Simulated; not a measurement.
# GdZn6Ge3, revPBE: a self-consistent calculation at fixed positions

Program: an electronic-structure code (development build), plane waves with its own PAW datasets. The cell is a crystal's, with a point defect. It was generated, and needn't be a real material.

## Input

Lengths are in Å, energies in eV and positions fractional. Keys for the starting density, mixing and convergence are left out.

```yaml
crystal:
  lattice:
    - [3.835945, 6.775939, 0.124409]
    - [-3.717454, 6.707528, 0.320486]
    - [-0.104043, 0.136296, 4.231224]
  atoms:
    - { symbol: Gd, position: [0.324448, 0.327321, 0.991007] }
    - { symbol: Zn, position: [0.720148, 0.288885, 0.481206] }
    - { symbol: Zn, position: [0.282609, 0.003851, 0.484083] }
    - { symbol: Zn, position: [0.993923, 0.711506, 0.50755] }
    - { symbol: Ge, position: [0.393406, 0.608066, 0.496621] }
    - { symbol: Ge, position: [0.617871, 0.993948, 0.491809] }
    - { symbol: Ge, position: [0.994682, 0.380817, 0.468216] }
    - { symbol: Zn, position: [0.1992, 0.796578, 0.00382] }
    - { symbol: Zn, position: [0.811573, 0.003867, 0.999118] }
    - { symbol: Zn, position: [0.996135, 0.209446, 0.99697] }
kpoints:
  mp_grid: { grid: [3, 3, 4], shift: [0.0, 0.0, 0.5] }
magnetization:
  spin_polarized: false
scf:
  occupations: { method: cold, width: 0.0896 }
  lower_state_search: "off"
hamiltonian:
  pseudopotentials: { kind: paw }
  xc: revpbe
basis:
  ecutwfc: 420
```

## Result

- Free energy: -42168.1916 eV per cell, -4216.8192 eV per atom (its zero depends on the PAW datasets)
- Energy extrapolated to zero smearing: -42168.2073 eV per cell
- Valence electrons: 132
- k-points at the start of the run: 18
- Spin: not polarised

Electrons near each atom are the smooth valence density's integral over a sphere (radii in Å: Gd 1.40, Zn 1.40, Ge 1.40). The spheres may overlap, only waves up to 11 Å⁻¹ are summed, and the values aren't ionic charges.

| Atom | Electrons |
|---|---|
| Gd 1 | 15.82 |
| Zn 2 | 11.22 |
| Zn 3 | 11.21 |
| Zn 4 | 11.18 |
| Ge 5 | 12.92 |
| Ge 6 | 12.92 |
| Ge 7 | 13.04 |
| Zn 8 | 11.30 |
| Zn 9 | 11.30 |
| Zn 10 | 11.36 |

Long-wave Fourier components of the smooth valence density, as its integral over the cell times exp(-iG·r), in electrons:

| h k l | d, Å | Re | Im |
|---|---|---|---|
| 1 1 0 | 6.730 | 8.71 | 11.0 |
| 1 0 0 | 6.639 | 11.5 | -12.4 |
| 0 1 0 | 6.525 | 8.74 | -14.6 |
| 0 0 1 | 4.220 | -20.4 | -4.00 |
| 2 1 0 | 3.891 | -15.8 | -12.6 |
| 1 2 0 | 3.822 | -19.2 | 16.3 |
| 1 -1 0 | 3.773 | -15.4 | 15.8 |
| 1 1 1 | 3.686 | 5.90 | 11.1 |
| 0 1 1 | 3.674 | 7.37 | -10.8 |
| 1 0 -1 | 3.582 | 9.46 | -11.0 |
| 1 0 1 | 3.541 | 11.0 | -12.7 |
| 1 1 -1 | 3.474 | 11.6 | 10.3 |
| 0 1 -1 | 3.426 | 10.7 | -10.4 |
| 2 2 0 | 3.365 | -3.16 | -10.3 |

This state isn't known to be the ground state.
